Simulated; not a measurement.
# Au6Ge2Sr2, PBE: a self-consistent calculation at fixed positions

Program: an electronic-structure code (development build), plane waves with its own PAW datasets. The cell is disordered. It was generated, and needn't be a real material.

## Input

Lengths are in Å, energies in eV and positions fractional. Keys for the starting density, mixing and convergence are left out.

```yaml
crystal:
  lattice:
    - [6.193239, 0.323167, -1.05057]
    - [-0.458046, 6.071944, 1.435469]
    - [-0.546302, 1.508285, 6.138197]
  atoms:
    - { symbol: Au, position: [0.772521, 0.322511, 0.619071] }
    - { symbol: Au, position: [0.547001, 0.985418, 0.407317] }
    - { symbol: Au, position: [0.910633, 0.77092, 0.426429] }
    - { symbol: Au, position: [0.87231, 0.855439, 0.902445] }
    - { symbol: Au, position: [0.324187, 0.585817, 0.593172] }
    - { symbol: Au, position: [0.040886, 0.474521, 0.90618] }
    - { symbol: Ge, position: [0.160038, 0.023471, 0.140311] }
    - { symbol: Ge, position: [0.566635, 0.094195, 0.961185] }
    - { symbol: Sr, position: [0.511472, 0.541594, 0.099134] }
    - { symbol: Sr, position: [0.18383, 0.119517, 0.575022] }
kpoints:
  mp_grid: { grid: [3, 3, 4], shift: [0.0, 0.5, 0.5] }
magnetization:
  spin_polarized: false
scf:
  occupations: { method: fermi_dirac }
  lower_state_search: "off"
hamiltonian:
  pseudopotentials: { kind: paw }
  xc: pbe
basis:
  ecutwfc: 420
```

## Result

- Free energy: -94576.1438 eV per cell, -9457.6144 eV per atom (its zero depends on the PAW datasets)
- Energy extrapolated to zero smearing: -94576.0818 eV per cell
- Valence electrons: 162
- k-points at the start of the run: 18
- Spin: not polarised

Electrons near each atom are the smooth valence density's integral over a sphere (radii in Å: Au 1.40, Ge 1.40, Sr 1.40). The spheres may overlap, only waves up to 11 Å⁻¹ are summed, and the values aren't ionic charges.

| Atom | Electrons |
|---|---|
| Au 1 | 18.01 |
| Au 2 | 17.98 |
| Au 3 | 18.02 |
| Au 4 | 17.98 |
| Au 5 | 17.91 |
| Au 6 | 18.00 |
| Ge 7 | 13.03 |
| Ge 8 | 12.91 |
| Sr 9 | 8.12 |
| Sr 10 | 8.15 |

Long-wave Fourier components of the smooth valence density, as its integral over the cell times exp(-iG·r), in electrons:

| h k l | d, Å | Re | Im |
|---|---|---|---|
| 1 0 0 | 6.106 | 11.4 | 11.0 |
| 0 1 0 | 5.550 | 11.7 | 9.75 |
| 0 0 1 | 5.482 | -7.71 | 14.8 |
| 0 1 1 | 5.299 | 14.1 | -30.8 |
| 1 0 -1 | 4.653 | 17.9 | -12.8 |
| 1 -1 -1 | 4.397 | 22.8 | 11.6 |
| 1 1 0 | 4.223 | -10.2 | 23.1 |
| 1 -1 0 | 4.000 | -9.64 | -3.11 |
| 1 1 1 | 3.698 | -20.0 | 10.8 |
| 1 0 1 | 3.676 | 4.39 | 9.18 |
| 0 1 -1 | 3.229 | -3.84 | 15.8 |
| 0 2 1 | 3.118 | 14.9 | -5.41 |
| 0 1 2 | 3.082 | -17.9 | 24.5 |
| 1 1 -1 | 3.077 | -2.30 | -2.13 |

This state isn't known to be the ground state.
